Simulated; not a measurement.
# Ti2Rh2As2, PBEsol +U with spin-orbit coupling: a self-consistent calculation at fixed positions

Program: an electronic-structure code (development build), plane waves with its own PAW datasets. The cell is a known structure type with other elements put in, at an estimated volume. It was generated, and needn't be a real material.

## Input

Lengths are in Å, energies in eV and positions fractional. Keys for the starting density, mixing and convergence are left out.

```yaml
crystal:
  lattice:
    - [3.65763928, 0.0, 0.0]
    - [0.0, 3.65763928, 0.0]
    - [0.0, 0.0, 6.34435311]
  atoms:
    - { symbol: Ti, position: [0.75, 0.25, 0.0], spin: 1, spin_axis: [0.0, 0.0, 1.0] }
    - { symbol: Ti, position: [0.25, 0.75, 0.0], spin: 1, spin_axis: [0.0, 0.0, 1.0] }
    - { symbol: Rh, position: [0.25, 0.25, 0.3604], spin: 1, spin_axis: [0.0, 0.0, 1.0] }
    - { symbol: Rh, position: [0.75, 0.75, 0.6396], spin: 1, spin_axis: [0.0, 0.0, 1.0] }
    - { symbol: As, position: [0.25, 0.25, 0.7508] }
    - { symbol: As, position: [0.75, 0.75, 0.2492] }
kpoints:
  mp_grid: { grid: [5, 5, 3], shift: [0.5, 0.5, 0.0] }
magnetization:
  noncollinear: true
  spin_orbit: true
scf:
  occupations: { method: fermi_dirac }
hamiltonian:
  pseudopotentials: { kind: paw_fr }
  xc: pbesol
  hubbard:
    projectors: all-electron-ortho-atomic
    sites: [{ species: Ti, l: d, u: 2.33, j: 0.8 }]
basis:
  ecutwfc: 420
```

## Result

- Free energy: -27254.2516 eV per cell, -4542.3753 eV per atom (its zero depends on the PAW datasets)
- Energy extrapolated to zero smearing: -27254.1634 eV per cell
- Valence electrons: 88
- k-points at the start of the run: 12
- Spin: spinor wavefunctions, with every site's spin moment under 0.01 μB

Electrons near each atom are the smooth valence density's integral over a sphere (radii in Å: Ti 1.40, Rh 1.40, As 1.40). The spheres may overlap, only waves up to 11 Å⁻¹ are summed, and the values aren't ionic charges.

| Atom | Electrons |
|---|---|
| Ti 1 | 11.71 |
| Ti 2 | 11.71 |
| Rh 3 | 16.27 |
| Rh 4 | 16.27 |
| As 5 | 14.72 |
| As 6 | 14.72 |

Eigenvalues of the Hubbard occupation matrices (spin and orbital together):

- Ti 1 3d: 0.23 0.23 0.29 0.29 0.30 0.30 0.31 0.31 0.49 0.49
- Ti 2 3d: 0.23 0.23 0.29 0.29 0.30 0.30 0.31 0.31 0.49 0.49

Long-wave Fourier components of the smooth valence density, as the integral over the cell of the density times exp(-iG·r), in electrons:

| h k l | d, Å | Re | Im |
|---|---|---|---|
| 0 0 1 | 6.344 | 1.87 | 0.00 |
| 0 0 2 | 3.172 | -9.50 | 0.00 |
| 0 1 1 | 3.169 | 3.58 | 0.00 |
| 0 1 -1 | 3.169 | -3.58 | 0.00 |
| 1 0 1 | 3.169 | 3.58 | 0.00 |
| 1 0 -1 | 3.169 | -3.58 | 0.00 |
| 1 1 0 | 2.586 | -23.8 | 0.00 |
| 1 -1 0 | 2.586 | 23.8 | 0.00 |
| 0 1 2 | 2.397 | 17.0 | 0.00 |
| 0 1 -2 | 2.397 | -17.0 | 0.00 |
| 1 0 2 | 2.397 | 17.0 | 0.00 |
| 1 0 -2 | 2.397 | -17.0 | 0.00 |
| 1 1 1 | 2.395 | 22.6 | 0.00 |
| 1 1 -1 | 2.395 | 22.6 | 0.00 |

This state isn't known to be the ground state.
